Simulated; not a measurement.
# Tm2Cu4, LDA: a self-consistent calculation at fixed positions

Program: an electronic-structure code (development build), plane waves with its own PAW datasets. The cell is a known structure type with other elements put in, at an estimated volume. It was generated, and needn't be a real material.

## Input

Lengths are in Å, energies in eV and positions fractional. Keys for the starting density, mixing and convergence are left out.

```yaml
crystal:
  lattice:
    - [0.0, 3.710488, 3.710488]
    - [3.710488, 0.0, 3.710488]
    - [3.710488, 3.710488, 0.0]
  atoms:
    - { symbol: Tm, position: [0.0, 0.0, 0.0] }
    - { symbol: Tm, position: [0.25, 0.25, 0.25] }
    - { symbol: Cu, position: [0.625, 0.625, 0.625] }
    - { symbol: Cu, position: [0.125, 0.625, 0.625] }
    - { symbol: Cu, position: [0.625, 0.625, 0.125] }
    - { symbol: Cu, position: [0.625, 0.125, 0.625] }
kpoints:
  mp_grid: { grid: [4, 4, 4], shift: [0.0, 0.0, 0.0] }
magnetization:
  spin_polarized: false
scf:
  occupations: { method: fermi_dirac }
  lower_state_search: "off"
hamiltonian:
  pseudopotentials: { kind: paw }
  xc: lda
basis:
  ecutwfc: 420
```

## Result

- Free energy: -51588.0581 eV per cell, -8598.0097 eV per atom (its zero depends on the PAW datasets)
- Energy extrapolated to zero smearing: -51587.6653 eV per cell
- Valence electrons: 122
- k-points at the start of the run: 8
- Spin: not polarised

Electrons near each atom are the smooth valence density's integral over a sphere (radii in Å: Tm 1.40, Cu 1.40). The spheres may overlap, only waves up to 11 Å⁻¹ are summed, and the values aren't ionic charges.

| Atom | Electrons |
|---|---|
| Tm 1 | 21.02 |
| Tm 2 | 21.02 |
| Cu 3 | 18.54 |
| Cu 4 | 18.54 |
| Cu 5 | 18.54 |
| Cu 6 | 18.54 |

Long-wave Fourier components of the smooth valence density, as the integral over the cell of the density times exp(-iG·r), in electrons:

| h k l | d, Å | Re | Im |
|---|---|---|---|
| 0 0 1 | 4.285 | -4.77 | 4.77 |
| 0 1 0 | 4.285 | -4.77 | 4.77 |
| 1 0 0 | 4.285 | -4.77 | 4.77 |
| 1 1 1 | 4.285 | -4.77 | -4.77 |
| 0 1 -1 | 2.624 | 29.0 | 0.00 |
| 1 0 -1 | 2.624 | 29.0 | 0.00 |
| 1 1 2 | 2.624 | 29.0 | 0.00 |
| 1 2 1 | 2.624 | 29.0 | 0.00 |
| 1 -1 0 | 2.624 | 29.0 | 0.00 |
| 2 1 1 | 2.624 | 29.0 | 0.00 |
| 0 1 2 | 2.237 | 30.3 | 30.3 |
| 0 2 1 | 2.237 | 30.3 | 30.3 |
| 1 0 2 | 2.237 | 30.3 | 30.3 |
| 1 1 -1 | 2.237 | 30.3 | -30.3 |

This state isn't known to be the ground state. Spin polarisation was switched off, and a magnetic state may lie much lower.
